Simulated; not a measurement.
# DyCo5, PBE: a self-consistent calculation at fixed positions

Program: an electronic-structure code (development build), plane waves with its own PAW datasets. The cell is a known structure type with other elements put in, then strained and with its atoms displaced. It was generated, and needn't be a real material.

## Input

Lengths are in Å, energies in eV and positions fractional. Keys for the starting density, mixing and convergence are left out.

```yaml
crystal:
  lattice:
    - [5.10721, 0.112514, 0.075941]
    - [-2.456165, 4.26074, 0.07063]
    - [0.06048, 0.09987, 3.895432]
  atoms:
    - { symbol: Dy, position: [0.045832, 0.995001, 0.109412] }
    - { symbol: Co, position: [0.400094, 0.6695, 0.012839] }
    - { symbol: Co, position: [0.645688, 0.306102, 0.986561] }
    - { symbol: Co, position: [0.4839, 0.960296, 0.50313] }
    - { symbol: Co, position: [0.497811, 0.468711, 0.55485] }
    - { symbol: Co, position: [0.984857, 0.577589, 0.505444] }
kpoints:
  mp_grid: { grid: [4, 4, 5], shift: [0.0, 0.5, 0.5] }
magnetization:
  spin_polarized: false
scf:
  occupations: { method: fermi_dirac }
  lower_state_search: "off"
hamiltonian:
  pseudopotentials: { kind: paw }
  xc: pbe
basis:
  ecutwfc: 420
```

## Result

- Free energy: -36230.8473 eV per cell, -6038.4745 eV per atom (its zero depends on the PAW datasets)
- Energy extrapolated to zero smearing: -36230.2916 eV per cell
- Valence electrons: 105
- k-points at the start of the run: 40
- Spin: not polarised

Electrons near each atom are the smooth valence density's integral over a sphere (radii in Å: Dy 1.40, Co 1.39). The spheres may overlap, only waves up to 11 Å⁻¹ are summed, and the values aren't ionic charges.

| Atom | Electrons |
|---|---|
| Dy 1 | 18.06 |
| Co 2 | 16.88 |
| Co 3 | 16.94 |
| Co 4 | 16.93 |
| Co 5 | 17.12 |
| Co 6 | 16.79 |

Long-wave Fourier components of the smooth valence density, as its integral over the cell times exp(-iG·r), in electrons:

| h k l | d, Å | Re | Im |
|---|---|---|---|
| 1 0 0 | 4.476 | -20.4 | -1.79 |
| 0 1 0 | 4.310 | -9.53 | 7.16 |
| 1 -1 0 | 4.309 | -6.98 | -11.3 |
| 0 0 1 | 3.890 | -1.85 | -3.87 |
| 1 0 1 | 3.014 | -0.31 | -11.6 |
| 0 1 1 | 2.962 | 12.5 | -19.3 |
| 1 -1 -1 | 2.889 | 11.7 | 10.3 |
| 1 -1 1 | 2.887 | 12.4 | 1.59 |
| 1 0 -1 | 2.865 | 6.79 | 11.3 |
| 0 1 -1 | 2.819 | 6.79 | 4.75 |
| 1 1 0 | 2.551 | 21.8 | -1.44 |
| 2 -1 0 | 2.551 | 19.5 | -19.4 |
| 1 -2 0 | 2.458 | 16.0 | 8.07 |
| 2 0 0 | 2.238 | 39.7 | -1.12 |

This state isn't known to be the ground state.
